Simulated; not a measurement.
# B4Co, RPBE: a self-consistent calculation at fixed positions

Program: an electronic-structure code (development build), plane waves with its own PAW datasets. The system is an isolated atom, molecule or cluster in a periodic box.

## Input

Lengths are in Å, energies in eV and positions fractional. Keys for the starting density, mixing and convergence are left out.

```yaml
crystal:
  lattice:
    - [13.711986, 0.0, 0.0]
    - [0.0, 13.608433, 0.0]
    - [0.0, 0.0, 13.570845]
  atoms:
    - { symbol: B, position: [0.566272173, 0.395234924, 0.603670347] }
    - { symbol: Co, position: [0.503789539, 0.504725686, 0.509823813], spin: 3 }
    - { symbol: B, position: [0.607749891, 0.604765076, 0.4714731] }
    - { symbol: B, position: [0.438169899, 0.436572761, 0.396329653] }
    - { symbol: B, position: [0.392250109, 0.568640997, 0.596484488] }
kpoints:
  mp_grid: { grid: [1, 1, 1], shift: [0.0, 0.0, 0.0] }
magnetization:
  spin_polarized: true
scf:
  occupations: { method: fermi_dirac, width: 0.0119 }
hamiltonian:
  pseudopotentials: { kind: paw }
  xc: rpbe
basis:
  ecutwfc: 420
```

## Result

- Free energy: -5742.5718 eV per cell, -1148.5144 eV per atom (its zero depends on the PAW datasets)
- Energy extrapolated to zero smearing: -5742.5718 eV per cell
- Valence electrons: 29
- k-points at the start of the run: 1
- Spin: collinear
- Total spin moment of the cell: about 1.0 μB

Electrons near each atom are the smooth valence density's integral over a sphere (radii in Å: B 1.15, Co 1.39). The spheres may overlap, only waves up to 11 Å⁻¹ are summed, and the values aren't ionic charges. The spin moments are the program's own, from other spheres that don't overlap.

| Atom | Electrons | Spin moment, μB |
|---|---|---|
| B 1 | 2.02 | 0.29 |
| Co 2 | 16.84 | -0.22 |
| B 3 | 2.08 | 0.30 |
| B 4 | 2.09 | 0.00 |
| B 5 | 2.03 | -0.12 |

Long-wave Fourier components of the smooth valence density, as its integral over the cell times exp(-iG·r), in electrons:

| h k l | d, Å | Re | Im |
|---|---|---|---|
| 1 0 0 | 13.712 | -26.4 | 0.47 |
| 0 1 0 | 13.608 | -26.4 | 0.58 |
| 0 0 1 | 13.571 | -26.4 | 2.14 |
| 1 1 0 | 9.659 | 24.2 | -0.26 |
| 1 -1 0 | 9.659 | 24.4 | 0.06 |
| 1 0 1 | 9.646 | 24.2 | -2.53 |
| 1 0 -1 | 9.646 | 24.3 | 1.08 |
| 0 1 1 | 9.609 | 24.3 | -2.72 |
| 0 1 -1 | 9.609 | 24.2 | 0.90 |
| 1 1 1 | 7.869 | -22.3 | 3.61 |
| 1 1 -1 | 7.869 | -22.2 | -1.87 |
| 1 -1 1 | 7.869 | -22.7 | 0.20 |
| 1 -1 -1 | 7.869 | -22.8 | -0.44 |
| 2 0 0 | 6.856 | 20.4 | -0.79 |

This state isn't known to be the ground state.
